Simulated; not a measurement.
# Ge2W, PBE with spin-orbit coupling: a self-consistent calculation at fixed positions

Program: an electronic-structure code (development build), plane waves with its own PAW datasets. The cell matches entry 1533014 of the Crystallography Open Database, at 1.032 times its volume per atom.

## Input

Lengths are in Å, energies in eV and positions fractional. Keys for the starting density, mixing and convergence are left out.

```yaml
crystal:
  lattice:
    - [0.0, 3.354816, 0.0]
    - [3.354816, 0.0, 0.0]
    - [1.677408, 1.677408, -4.138954]
  atoms:
    - { symbol: Ge, position: [0.3333, 0.3333, 0.3334] }
    - { symbol: Ge, position: [0.6667, 0.6667, 0.6666] }
    - { symbol: W, position: [0.0, 0.0, 0.0] }
kpoints:
  mp_grid: { grid: [6, 6, 4], shift: [0.5, 0.5, 0.5] }
magnetization:
  noncollinear: true
  spin_orbit: true
scf:
  occupations: { method: fermi_dirac }
hamiltonian:
  pseudopotentials: { kind: paw_fr }
  xc: pbe
basis:
  ecutwfc: 420
```

## Result

- Free energy: -18999.3660 eV per cell, -6333.1220 eV per atom (its zero depends on the PAW datasets)
- Energy extrapolated to zero smearing: -18999.3474 eV per cell
- Valence electrons: 42
- k-points at the start of the run: 42
- Spin: spinor wavefunctions, with every site's spin moment under 0.01 μB

Electrons near each atom are the smooth valence density's integral over a sphere (radii in Å: Ge 1.40, W 1.40). The spheres may overlap, only waves up to 11 Å⁻¹ are summed, and the values aren't ionic charges.

| Atom | Electrons |
|---|---|
| Ge 1 | 13.26 |
| Ge 2 | 13.26 |
| W 3 | 12.49 |

Long-wave Fourier components of the smooth valence density, as its integral over the cell times exp(-iG·r), in electrons:

| h k l | d, Å | Re | Im |
|---|---|---|---|
| 0 0 1 | 4.139 | -1.46 | 0.00 |
| 0 1 0 | 3.109 | -2.21 | 0.00 |
| 0 1 1 | 3.109 | -2.21 | 0.00 |
| 1 0 0 | 3.109 | -2.21 | 0.00 |
| 1 0 1 | 3.109 | -2.21 | 0.00 |
| 1 1 1 | 2.372 | 21.9 | 0.00 |
| 1 -1 0 | 2.372 | 21.9 | 0.00 |
| 0 1 2 | 2.131 | 19.7 | 0.00 |
| 0 1 -1 | 2.131 | 19.7 | 0.00 |
| 1 0 2 | 2.131 | 19.7 | 0.00 |
| 1 0 -1 | 2.131 | 19.7 | 0.00 |
| 0 0 2 | 2.070 | -3.47 | 0.00 |
| 1 1 0 | 2.058 | -3.38 | 0.00 |
| 1 1 2 | 2.058 | -3.37 | 0.00 |

This state isn't known to be the ground state.
